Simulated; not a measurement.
# Ag2Hg2Sb2S6, a composed functional: a self-consistent calculation at fixed positions

Program: an electronic-structure code (development build), plane waves with its own PAW datasets. The cell is a known structure type with other elements put in, then strained and with its atoms displaced. It was generated, and needn't be a real material.

## Input

Lengths are in Å, energies in eV and positions fractional. Keys for the starting density, mixing and convergence are left out.

```yaml
crystal:
  lattice:
    - [-8.017348, -0.079625, 0.178405]
    - [-1.591719, -5.681442, 3.18848]
    - [-1.475505, 5.61643, 3.121051]
  atoms:
    - { symbol: Ag, position: [0.738981, 0.989607, 0.024483] }
    - { symbol: Ag, position: [0.250698, 0.009556, 0.979757] }
    - { symbol: Hg, position: [0.213063, 0.696355, 0.327709] }
    - { symbol: Hg, position: [0.696993, 0.358367, 0.714324] }
    - { symbol: Sb, position: [0.714501, 0.675504, 0.383437] }
    - { symbol: Sb, position: [0.210048, 0.3629, 0.669312] }
    - { symbol: S, position: [0.577127, 0.413241, 0.437135] }
    - { symbol: S, position: [0.081762, 0.447747, 0.431611] }
    - { symbol: S, position: [0.020777, 0.185212, 0.759588] }
    - { symbol: S, position: [0.53439, 0.757164, 0.178462] }
    - { symbol: S, position: [0.575315, 0.00546, 0.753827] }
    - { symbol: S, position: [0.058422, 0.769059, 0.023426] }
kpoints:
  mp_grid: { grid: [3, 4, 4], shift: [0.0, 0.0, 0.0] }
magnetization:
  spin_polarized: false
scf:
  occupations: { method: methfessel_paxton, width: 0.141 }
  lower_state_search: "off"
hamiltonian:
  pseudopotentials: { kind: paw }
  xc: { exchange: { rpw86: 0.86, b88: 0.14 }, correlation: pbe }
basis:
  ecutwfc: 420
```

## Result

- Free energy: -61594.1034 eV per cell, -5132.8419 eV per atom (its zero depends on the PAW datasets)
- Energy extrapolated to zero smearing: -61594.1034 eV per cell
- Valence electrons: 144
- k-points at the start of the run: 26
- Spin: not polarised

Electrons near each atom are the smooth valence density's integral over a sphere (radii in Å: Ag 1.40, Hg 1.40, Sb 1.40, S 1.32). The spheres may overlap, only waves up to 11 Å⁻¹ are summed, and the values aren't ionic charges.

| Atom | Electrons |
|---|---|
| Ag 1 | 17.99 |
| Ag 2 | 17.91 |
| Hg 3 | 18.49 |
| Hg 4 | 18.54 |
| Sb 5 | 13.40 |
| Sb 6 | 13.38 |
| S 7 | 5.42 |
| S 8 | 5.48 |
| S 9 | 5.37 |
| S 10 | 5.37 |
| S 11 | 5.53 |
| S 12 | 5.37 |

Long-wave Fourier components of the smooth valence density, as its integral over the cell times exp(-iG·r), in electrons:

| h k l | d, Å | Re | Im |
|---|---|---|---|
| 1 0 0 | 7.132 | -2.42 | 0.33 |
| 0 1 -1 | 5.648 | 3.69 | 1.41 |
| 1 1 0 | 5.589 | 4.72 | -0.63 |
| 0 1 0 | 5.487 | 2.01 | 5.51 |
| 1 0 1 | 5.481 | -6.76 | -0.57 |
| 0 0 1 | 5.436 | 4.38 | 4.36 |
| 1 1 -1 | 4.456 | -7.05 | 2.50 |
| 1 -1 1 | 4.400 | 5.20 | 0.71 |
| 2 1 0 | 3.776 | -6.72 | 9.00 |
| 2 0 1 | 3.725 | -3.98 | 10.8 |
| 1 0 -1 | 3.683 | 7.89 | 0.95 |
| 1 -1 0 | 3.683 | -7.58 | -0.77 |
| 2 0 0 | 3.566 | -55.1 | -38.7 |
| 1 1 1 | 3.506 | 6.38 | -0.92 |

This state isn't known to be the ground state.
